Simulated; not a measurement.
# B2Co3HfF6CdPt, PBE: a self-consistent calculation at fixed positions

Program: an electronic-structure code (development build), plane waves with its own PAW datasets. The cell is a stack of two films. It was generated, and needn't be a real material.

## Input

Lengths are in Å, energies in eV and positions fractional. Keys for the starting density, mixing and convergence are left out.

```yaml
crystal:
  lattice:
    - [5.56391, -0.017263, -0.003958]
    - [0.206201, 5.818986, 0.004392]
    - [-0.004586, 0.005012, 6.476803]
  atoms:
    - { symbol: B, position: [0.739796, 0.768476, 0.088584] }
    - { symbol: B, position: [0.087783, 0.101489, 0.058828] }
    - { symbol: Co, position: [0.749356, 0.04012, 0.238787] }
    - { symbol: Co, position: [0.881871, 0.409231, 0.081787] }
    - { symbol: Co, position: [0.406774, 0.913856, 0.058568] }
    - { symbol: Hf, position: [0.398265, 0.443719, 0.094714] }
    - { symbol: F, position: [0.980016, 0.055718, 0.484055] }
    - { symbol: F, position: [0.510855, 0.141415, 0.67508] }
    - { symbol: F, position: [0.067104, 0.280962, 0.880017] }
    - { symbol: F, position: [0.41247, 0.704058, 0.666424] }
    - { symbol: F, position: [0.853562, 0.609489, 0.44202] }
    - { symbol: F, position: [0.81249, 0.842983, 0.828569] }
    - { symbol: Cd, position: [0.208733, 0.381466, 0.55953] }
    - { symbol: Pt, position: [0.721387, 0.874523, 0.599858] }
kpoints:
  mp_grid: { grid: [3, 3, 3], shift: [0.0, 0.0, 0.0] }
magnetization:
  spin_polarized: false
scf:
  occupations: { method: cold, width: 0.0185 }
  lower_state_search: "off"
hamiltonian:
  pseudopotentials: { kind: paw }
  xc: pbe
basis:
  ecutwfc: 420
```

## Result

- Free energy: -57021.9856 eV per cell, -4072.9990 eV per atom (its zero depends on the PAW datasets)
- Energy extrapolated to zero smearing: -57021.9853 eV per cell
- Valence electrons: 163
- k-points at the start of the run: 14
- Spin: not polarised

Electrons near each atom are the smooth valence density's integral over a sphere (radii in Å: B 1.15, Co 1.39, Hf 1.40, F 0.96, Cd 1.40, Pt 1.40). The spheres may overlap, only waves up to 11 Å⁻¹ are summed, and the values aren't ionic charges.

| Atom | Electrons |
|---|---|
| B 1 | 2.86 |
| B 2 | 2.95 |
| Co 3 | 16.96 |
| Co 4 | 17.03 |
| Co 5 | 16.68 |
| Hf 6 | 23.69 |
| F 7 | 6.72 |
| F 8 | 6.70 |
| F 9 | 6.81 |
| F 10 | 6.65 |
| F 11 | 6.68 |
| F 12 | 7.21 |
| Cd 13 | 18.58 |
| Pt 14 | 18.54 |

Long-wave Fourier components of the smooth valence density, as its integral over the cell times exp(-iG·r), in electrons:

| h k l | d, Å | Re | Im |
|---|---|---|---|
| 0 0 1 | 6.477 | 12.5 | -9.92 |
| 0 1 0 | 5.820 | -0.26 | -9.95 |
| 1 0 0 | 5.561 | -9.48 | 9.37 |
| 0 1 1 | 4.332 | -20.6 | -3.14 |
| 0 1 -1 | 4.325 | -0.71 | -11.7 |
| 1 0 -1 | 4.222 | -23.9 | -8.50 |
| 1 0 1 | 4.216 | -6.21 | -4.83 |
| 1 1 0 | 4.087 | -26.5 | 16.6 |
| 1 -1 0 | 3.957 | 13.0 | 46.0 |
| 1 1 1 | 3.456 | 15.4 | -39.2 |
| 1 1 -1 | 3.456 | 13.0 | -4.00 |
| 1 -1 -1 | 3.380 | -14.4 | -20.3 |
| 1 -1 1 | 3.374 | -20.6 | -0.30 |
| 0 0 2 | 3.238 | 26.7 | -56.3 |

This state isn't known to be the ground state.
